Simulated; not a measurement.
# O6CoReSr2, r2SCAN with spin-orbit coupling: a self-consistent calculation at fixed positions

Program: an electronic-structure code (development build), plane waves with its own PAW datasets. The cell is strained, with displaced atoms. It was generated, and needn't be a real material.

## Input

Lengths are in Å, energies in eV and positions fractional. Keys for the starting density, mixing and convergence are left out.

```yaml
crystal:
  lattice:
    - [0.002238, 5.522519, 0.073137]
    - [5.68292, 0.002238, -0.039888]
    - [2.871086, 2.71011, -3.905013]
  atoms:
    - { symbol: O, position: [0.228142, 0.289163, 0.993952] }
    - { symbol: O, position: [0.278944, 0.743735, 0.04177] }
    - { symbol: O, position: [0.76902, 0.733978, 0.994305] }
    - { symbol: O, position: [0.696189, 0.216175, 0.039116] }
    - { symbol: Co, position: [0.016549, 0.016778, 0.991106] }
    - { symbol: Re, position: [0.485917, 0.463088, 0.993874] }
    - { symbol: Sr, position: [0.772024, 0.271864, 0.44919] }
    - { symbol: Sr, position: [0.226932, 0.747886, 0.505869] }
    - { symbol: O, position: [0.271876, 0.262417, 0.444793] }
    - { symbol: O, position: [0.705084, 0.723464, 0.541963] }
kpoints:
  mp_grid: { grid: [4, 4, 5], shift: [0.0, 0.0, 0.5] }
magnetization:
  noncollinear: true
  spin_orbit: true
scf:
  occupations: { method: fermi_dirac, width: 0.067 }
hamiltonian:
  pseudopotentials: { kind: paw_fr }
  xc: r2scan
basis:
  ecutwfc: 500
```

## Result

- Free energy: -26503.8018 eV per cell, -2650.3802 eV per atom (its zero depends on the PAW datasets)
- Energy extrapolated to zero smearing: -26503.7535 eV per cell
- Valence electrons: 88
- k-points at the start of the run: 42
- Spin: spinor wavefunctions, with every site's spin moment under 0.01 μB

Electrons near each atom are the smooth valence density's integral over a sphere (radii in Å: O 0.95, Co 1.39, Re 1.40, Sr 1.40). The spheres may overlap, only waves up to 11 Å⁻¹ are summed, and the values aren't ionic charges.

| Atom | Electrons |
|---|---|
| O 1 | 5.95 |
| O 2 | 5.72 |
| O 3 | 5.68 |
| O 4 | 5.84 |
| Co 5 | 16.66 |
| Re 6 | 15.60 |
| Sr 7 | 8.03 |
| Sr 8 | 8.06 |
| O 9 | 5.86 |
| O 10 | 5.84 |

Long-wave Fourier components of the smooth valence density, as its integral over the cell times exp(-iG·r), in electrons:

| h k l | d, Å | Re | Im |
|---|---|---|---|
| 0 1 1 | 4.633 | -0.20 | -3.77 |
| 1 0 0 | 4.572 | 1.89 | -2.80 |
| 0 1 0 | 4.570 | 0.60 | -3.57 |
| 1 0 1 | 4.459 | 1.79 | -1.44 |
| 1 1 1 | 3.962 | 20.6 | 1.80 |
| 1 -1 0 | 3.958 | 21.7 | -0.66 |
| 0 0 1 | 3.920 | 22.7 | -3.16 |
| 0 2 1 | 2.841 | 19.2 | 3.99 |
| 1 -1 -1 | 2.826 | 19.7 | -4.00 |
| 1 1 0 | 2.799 | 18.4 | 0.58 |
| 1 1 2 | 2.774 | 17.8 | -0.61 |
| 2 0 1 | 2.760 | 20.0 | 2.83 |
| 1 -1 1 | 2.746 | 19.0 | 4.48 |
| 1 -2 -1 | 2.421 | 1.67 | 2.91 |

A later search on this cell and these settings reached a state 144 meV per atom lower, so the state above isn't the ground state.
